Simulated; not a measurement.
# Ge4La4, r2SCAN: a self-consistent calculation at fixed positions

Program: an electronic-structure code (development build), plane waves with its own PAW datasets. The cell matches entry 7222537 of the Crystallography Open Database, at 0.975 times its volume per atom.

## Input

Lengths are in Å, energies in eV and positions fractional. Keys for the starting density, mixing and convergence are left out.

```yaml
crystal:
  lattice:
    - [4.520656, 0.0, 0.0]
    - [2.260328, -6.82511, 0.0]
    - [0.0, 0.0, -6.688271]
  atoms:
    - { symbol: Ge, position: [0.40206, 0.19588, 0.44428] }
    - { symbol: Ge, position: [0.59794, 0.80412, 0.94428] }
    - { symbol: Ge, position: [0.59794, 0.80412, 0.55572] }
    - { symbol: Ge, position: [0.40206, 0.19588, 0.05572] }
    - { symbol: La, position: [0.04827, 0.90346, 0.25] }
    - { symbol: La, position: [0.95173, 0.09654, 0.75] }
    - { symbol: La, position: [0.22565, 0.5487, 0.75] }
    - { symbol: La, position: [0.77435, 0.4513, 0.25] }
kpoints:
  mp_grid: { grid: [4, 3, 3], shift: [0.5, 0.0, 0.0] }
magnetization:
  spin_polarized: false
scf:
  occupations: { method: fermi_dirac }
  lower_state_search: "off"
hamiltonian:
  pseudopotentials: { kind: paw }
  xc: r2scan
basis:
  ecutwfc: 500
```

## Result

- Free energy: -42277.8589 eV per cell, -5284.7324 eV per atom (its zero depends on the PAW datasets)
- Energy extrapolated to zero smearing: -42277.7801 eV per cell
- Valence electrons: 100
- k-points at the start of the run: 12
- Spin: not polarised

Electrons near each atom are the smooth valence density's integral over a sphere (radii in Å: Ge 1.40, La 1.40). The spheres may overlap, only waves up to 11 Å⁻¹ are summed, and the values aren't ionic charges.

| Atom | Electrons |
|---|---|
| Ge 1 | 13.07 |
| Ge 2 | 13.07 |
| Ge 3 | 13.07 |
| Ge 4 | 13.07 |
| La 5 | 8.30 |
| La 6 | 8.30 |
| La 7 | 8.28 |
| La 8 | 8.28 |

Long-wave Fourier components of the smooth valence density, as its integral over the cell times exp(-iG·r), in electrons:

| h k l | d, Å | Re | Im |
|---|---|---|---|
| 0 1 0 | 6.825 | 14.9 | 0.00 |
| 0 1 1 | 4.777 | -11.7 | 0.00 |
| 0 1 -1 | 4.777 | 11.7 | 0.00 |
| 1 0 0 | 4.291 | -23.3 | 0.00 |
| 1 1 0 | 4.291 | -23.3 | 0.00 |
| 1 0 1 | 3.612 | -1.17 | 0.00 |
| 1 0 -1 | 3.612 | 1.17 | 0.00 |
| 1 1 1 | 3.612 | 1.17 | 0.00 |
| 1 1 -1 | 3.612 | -1.17 | 0.00 |
| 0 2 0 | 3.413 | -21.3 | 0.00 |
| 0 0 2 | 3.344 | 13.0 | 0.00 |
| 1 2 0 | 3.207 | 12.6 | 0.00 |
| 1 -1 0 | 3.207 | 12.6 | 0.00 |
| 0 2 1 | 3.040 | 3.96 | 0.00 |

This state isn't known to be the ground state.
